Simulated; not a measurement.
# H8Na2Ga2, PBE: a self-consistent calculation at fixed positions

Program: an electronic-structure code (development build), plane waves with its own PAW datasets. The cell is strained, with displaced atoms. It was generated, and needn't be a real material.

## Input

Lengths are in Å, energies in eV and positions fractional. Keys for the starting density, mixing and convergence are left out.

```yaml
crystal:
  lattice:
    - [3.424138, 3.21042, 0.006246]
    - [3.377043, -3.159193, 0.006259]
    - [-0.012544, 1.3e-05, -7.105963]
  atoms:
    - { symbol: H, position: [0.180088, 0.207749, 0.751949] }
    - { symbol: H, position: [0.832838, 0.807867, 0.248499] }
    - { symbol: H, position: [0.202578, 0.176603, 0.248622] }
    - { symbol: H, position: [0.802276, 0.821343, 0.748952] }
    - { symbol: H, position: [0.692307, 0.314668, 0.574261] }
    - { symbol: H, position: [0.312402, 0.697517, 0.070299] }
    - { symbol: H, position: [0.30931, 0.688227, 0.423877] }
    - { symbol: H, position: [0.69114, 0.304221, 0.922149] }
    - { symbol: Na, position: [0.346453, 0.650418, 0.750846] }
    - { symbol: Na, position: [0.641868, 0.35269, 0.250019] }
    - { symbol: Ga, position: [0.844897, 0.158901, 0.74826] }
    - { symbol: Ga, position: [0.163209, 0.836787, 0.247362] }
kpoints:
  mp_grid: { grid: [4, 4, 3], shift: [0.0, 0.0, 0.5] }
magnetization:
  spin_polarized: false
scf:
  occupations: { method: fermi_dirac }
  lower_state_search: "off"
hamiltonian:
  pseudopotentials: { kind: paw }
  xc: pbe
basis:
  ecutwfc: 420
```

## Result

- Free energy: -10666.9568 eV per cell, -888.9131 eV per atom (its zero depends on the PAW datasets)
- Energy extrapolated to zero smearing: -10666.9568 eV per cell
- Valence electrons: 52
- k-points at the start of the run: 26
- Spin: not polarised

Electrons near each atom are the smooth valence density's integral over a sphere (radii in Å: H 0.66, Na 1.40, Ga 1.40). The spheres may overlap, only waves up to 11 Å⁻¹ are summed, and the values aren't ionic charges.

| Atom | Electrons |
|---|---|
| H 1 | 0.68 |
| H 2 | 0.70 |
| H 3 | 0.69 |
| H 4 | 0.69 |
| H 5 | 0.69 |
| H 6 | 0.70 |
| H 7 | 0.70 |
| H 8 | 0.70 |
| Na 9 | 8.22 |
| Na 10 | 8.21 |
| Ga 11 | 12.60 |
| Ga 12 | 12.64 |

Long-wave Fourier components of the smooth valence density, as the integral over the cell of the density times exp(-iG·r), in electrons:

| h k l | d, Å | Re | Im |
|---|---|---|---|
| 0 0 1 | 7.106 | 0.14 | 0.03 |
| 1 0 0 | 4.684 | 2.72 | -0.67 |
| 0 1 0 | 4.614 | 2.55 | 0.22 |
| 1 0 -1 | 3.915 | 7.22 | -1.14 |
| 1 0 1 | 3.906 | -7.23 | 0.53 |
| 0 1 -1 | 3.874 | -7.12 | 0.04 |
| 0 1 1 | 3.866 | 7.31 | 0.51 |
| 0 0 2 | 3.553 | -35.1 | -0.42 |
| 1 1 0 | 3.400 | 34.1 | 0.21 |
| 1 -1 0 | 3.184 | -11.1 | 0.10 |
| 1 1 -1 | 3.071 | -0.24 | 0.05 |
| 1 1 1 | 3.063 | 0.41 | -0.07 |
| 1 -1 1 | 2.906 | -28.3 | -0.15 |
| 1 -1 -1 | 2.906 | 28.2 | -0.18 |

This state isn't known to be the ground state.
